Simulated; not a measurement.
# Cl6Cs2Pd, a composed functional: a self-consistent calculation at fixed positions

Program: an electronic-structure code (development build), plane waves with its own PAW datasets. The cell is a known structure type with other elements put in, then strained and with its atoms displaced. It was generated, and needn't be a real material.

## Input

Lengths are in Å, energies in eV and positions fractional. Keys for the starting density, mixing and convergence are left out.

```yaml
crystal:
  lattice:
    - [0.038331, 4.976963, 5.018021]
    - [5.080838, -0.035368, 5.09172]
    - [5.00141, 4.971234, 0.044061]
  atoms:
    - { symbol: Cl, position: [0.760875, 0.238003, 0.236429] }
    - { symbol: Cl, position: [0.241255, 0.762114, 0.236119] }
    - { symbol: Cl, position: [0.239148, 0.762694, 0.765439] }
    - { symbol: Cl, position: [0.757239, 0.236467, 0.766405] }
    - { symbol: Cl, position: [0.233552, 0.245839, 0.759704] }
    - { symbol: Cl, position: [0.762427, 0.759607, 0.240124] }
    - { symbol: Cs, position: [0.248401, 0.249272, 0.254353] }
    - { symbol: Cs, position: [0.740138, 0.754903, 0.755951] }
    - { symbol: Pd, position: [0.999353, 0.998092, 0.001188] }
kpoints:
  mp_grid: { grid: [3, 3, 3], shift: [0.0, 0.0, 0.5] }
magnetization:
  spin_polarized: false
scf:
  occupations: { method: fermi_dirac }
  lower_state_search: "off"
hamiltonian:
  pseudopotentials: { kind: paw }
  xc: { exchange: { slater: 0.27, rpw86: 0.73 }, correlation: pbe }
basis:
  ecutwfc: 420
```

## Result

- Free energy: -24723.8416 eV per cell, -2747.0935 eV per atom (its zero depends on the PAW datasets)
- Energy extrapolated to zero smearing: -24723.8392 eV per cell
- Valence electrons: 78
- k-points at the start of the run: 14
- Spin: not polarised

Electrons near each atom are the smooth valence density's integral over a sphere (radii in Å: Cl 1.28, Cs 1.40, Pd 1.40). The spheres may overlap, only waves up to 11 Å⁻¹ are summed, and the values aren't ionic charges.

| Atom | Electrons |
|---|---|
| Cl 1 | 6.15 |
| Cl 2 | 6.15 |
| Cl 3 | 6.16 |
| Cl 4 | 6.15 |
| Cl 5 | 6.13 |
| Cl 6 | 6.14 |
| Cs 7 | 6.68 |
| Cs 8 | 6.68 |
| Pd 9 | 17.27 |

Long-wave Fourier components of the smooth valence density, as the integral over the cell of the density times exp(-iG·r), in electrons:

| h k l | d, Å | Re | Im |
|---|---|---|---|
| 0 1 0 | 5.864 | 18.3 | 0.17 |
| 1 1 1 | 5.809 | 18.5 | 0.11 |
| 1 0 0 | 5.750 | 17.7 | 0.07 |
| 0 0 1 | 5.742 | 18.6 | -0.13 |
| 1 1 0 | 5.032 | 14.3 | 0.10 |
| 0 1 1 | 5.021 | 14.3 | 0.47 |
| 1 0 1 | 4.992 | 14.3 | 0.02 |
| 1 2 1 | 3.596 | 12.4 | 0.40 |
| 1 -1 0 | 3.554 | 12.2 | 0.52 |
| 0 1 -1 | 3.554 | 12.3 | 0.48 |
| 2 1 1 | 3.534 | 12.2 | 0.18 |
| 1 1 2 | 3.526 | 12.3 | -0.17 |
| 1 0 -1 | 3.513 | 12.2 | 0.64 |
| 1 2 0 | 3.058 | 11.7 | 0.36 |

This state isn't known to be the ground state.
